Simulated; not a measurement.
# Rb2CaH3ISi3, a composed functional: a self-consistent calculation at fixed positions

Program: an electronic-structure code (development build), plane waves with its own PAW datasets. The cell is a stack of two films. It was generated, and needn't be a real material.

## Input

Lengths are in Å, energies in eV and positions fractional. Keys for the starting density, mixing and convergence are left out.

```yaml
crystal:
  lattice:
    - [4.784249, -0.060181, 0.072339]
    - [-0.071632, 5.790317, 0.030864]
    - [0.128915, 0.045862, 8.500147]
  atoms:
    - { symbol: Rb, position: [0.553343, 0.405566, 0.307184] }
    - { symbol: Ca, position: [0.024934, 0.923452, 0.315441] }
    - { symbol: H, position: [0.0454, 0.664523, 0.097969] }
    - { symbol: H, position: [0.567594, 0.939139, 0.295949] }
    - { symbol: H, position: [0.099083, 0.193826, 0.105253] }
    - { symbol: Rb, position: [0.885659, 0.365599, 0.598862] }
    - { symbol: I, position: [0.386658, 0.856825, 0.857828] }
    - { symbol: Si, position: [0.369135, 0.476353, 0.858683] }
    - { symbol: Si, position: [0.790846, 0.889765, 0.851855] }
    - { symbol: Si, position: [0.352167, 0.888439, 0.63161] }
kpoints:
  mp_grid: { grid: [4, 3, 2], shift: [0.5, 0.5, 0.0] }
magnetization:
  spin_polarized: false
scf:
  occupations: { method: fermi_dirac }
  lower_state_search: "off"
hamiltonian:
  pseudopotentials: { kind: paw }
  xc: { exchange: r2scan, correlation: pbe }
basis:
  ecutwfc: 500
```

## Result

- Free energy: -17853.8640 eV per cell, -1785.3864 eV per atom (its zero depends on the PAW datasets)
- Energy extrapolated to zero smearing: -17853.8565 eV per cell
- Valence electrons: 60
- k-points at the start of the run: 12
- Spin: not polarised

Electrons near each atom are the smooth valence density's integral over a sphere (radii in Å: Rb 1.40, Ca 1.40, H 0.66, I 1.40, Si 1.40). The spheres may overlap, only waves up to 11 Å⁻¹ are summed, and the values aren't ionic charges.

| Atom | Electrons |
|---|---|
| Rb 1 | 7.49 |
| Ca 2 | 8.36 |
| H 3 | 0.58 |
| H 4 | 0.64 |
| H 5 | 0.58 |
| Rb 6 | 7.52 |
| I 7 | 16.23 |
| Si 8 | 3.26 |
| Si 9 | 4.01 |
| Si 10 | 4.06 |

Long-wave Fourier components of the smooth valence density, as its integral over the cell times exp(-iG·r), in electrons:

| h k l | d, Å | Re | Im |
|---|---|---|---|
| 0 0 1 | 8.497 | 0.34 | 6.98 |
| 0 1 0 | 5.789 | 8.21 | 9.58 |
| 0 1 1 | 4.809 | -1.83 | 12.7 |
| 1 0 0 | 4.782 | -5.63 | -5.44 |
| 0 1 -1 | 4.759 | 13.1 | 6.60 |
| 0 0 2 | 4.248 | -11.7 | 16.0 |
| 1 0 1 | 4.222 | -2.55 | -15.7 |
| 1 0 -1 | 4.114 | -13.6 | 0.07 |
| 1 -1 0 | 3.733 | -7.97 | -3.00 |
| 1 1 0 | 3.642 | 10.4 | -12.2 |
| 0 1 2 | 3.444 | -16.4 | 6.78 |
| 1 -1 1 | 3.439 | -12.9 | -12.7 |
| 0 1 -2 | 3.407 | 8.11 | -13.7 |
| 1 -1 -1 | 3.397 | 5.99 | 21.7 |

This state isn't known to be the ground state.
